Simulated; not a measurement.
# I6Cs2Pt, r2SCAN: a self-consistent calculation at fixed positions

Program: an electronic-structure code (development build), plane waves with its own PAW datasets. The cell is disordered. It was generated, and needn't be a real material.

## Input

Lengths are in Å, energies in eV and positions fractional. Keys for the starting density, mixing and convergence are left out.

```yaml
crystal:
  lattice:
    - [8.281936, 0.594065, 0.804444]
    - [0.071991, 6.515508, 0.060249]
    - [1.530656, 0.352951, 7.364544]
  atoms:
    - { symbol: I, position: [0.54078, 0.312328, 0.343686] }
    - { symbol: I, position: [0.83003, 0.467321, 0.463656] }
    - { symbol: I, position: [0.410444, 0.78736, 0.272579] }
    - { symbol: I, position: [0.178342, 0.466081, 0.206732] }
    - { symbol: I, position: [0.906931, 0.483865, 0.973392] }
    - { symbol: I, position: [0.785523, 0.906328, 0.179795] }
    - { symbol: Cs, position: [0.972606, 0.945607, 0.623882] }
    - { symbol: Cs, position: [0.438063, 0.711989, 0.764029] }
    - { symbol: Pt, position: [0.476066, 0.184201, 0.988839] }
kpoints:
  mp_grid: { grid: [3, 3, 3], shift: [0.5, 0.0, 0.0] }
magnetization:
  spin_polarized: false
scf:
  occupations: { method: fermi_dirac, width: 0.0151 }
  lower_state_search: "off"
hamiltonian:
  pseudopotentials: { kind: paw }
  xc: r2scan
basis:
  ecutwfc: 500
```

## Result

- Free energy: -69076.6272 eV per cell, -7675.1808 eV per atom (its zero depends on the PAW datasets)
- Energy extrapolated to zero smearing: -69076.6216 eV per cell
- Valence electrons: 138
- k-points at the start of the run: 14
- Spin: not polarised

Electrons near each atom are the smooth valence density's integral over a sphere (radii in Å: I 1.40, Cs 1.40, Pt 1.40). The spheres may overlap, only waves up to 11 Å⁻¹ are summed, and the values aren't ionic charges.

| Atom | Electrons |
|---|---|
| I 1 | 14.99 |
| I 2 | 15.12 |
| I 3 | 15.04 |
| I 4 | 14.99 |
| I 5 | 15.06 |
| I 6 | 15.01 |
| Cs 7 | 6.68 |
| Cs 8 | 6.68 |
| Pt 9 | 16.66 |

Long-wave Fourier components of the smooth valence density, as the integral over the cell of the density times exp(-iG·r), in electrons:

| h k l | d, Å | Re | Im |
|---|---|---|---|
| 1 0 0 | 7.940 | -13.5 | 15.1 |
| 0 0 1 | 7.180 | 12.2 | -44.2 |
| 0 1 0 | 6.490 | -22.8 | -4.65 |
| 1 0 1 | 6.341 | -3.91 | 6.62 |
| 1 1 0 | 5.204 | -15.1 | 10.5 |
| 0 1 1 | 4.901 | 5.90 | 1.67 |
| 1 -1 0 | 4.863 | -21.3 | -7.81 |
| 1 1 1 | 4.744 | -8.71 | 24.6 |
| 0 1 -1 | 4.733 | 4.69 | -12.3 |
| 1 0 -1 | 4.681 | -1.04 | -17.6 |
| 1 -1 1 | 4.352 | 6.97 | 8.73 |
| 2 0 1 | 4.014 | 4.98 | 18.6 |
| 2 0 0 | 3.970 | 15.8 | 31.5 |
| 1 1 -1 | 3.829 | -39.5 | 11.5 |

This state isn't known to be the ground state.
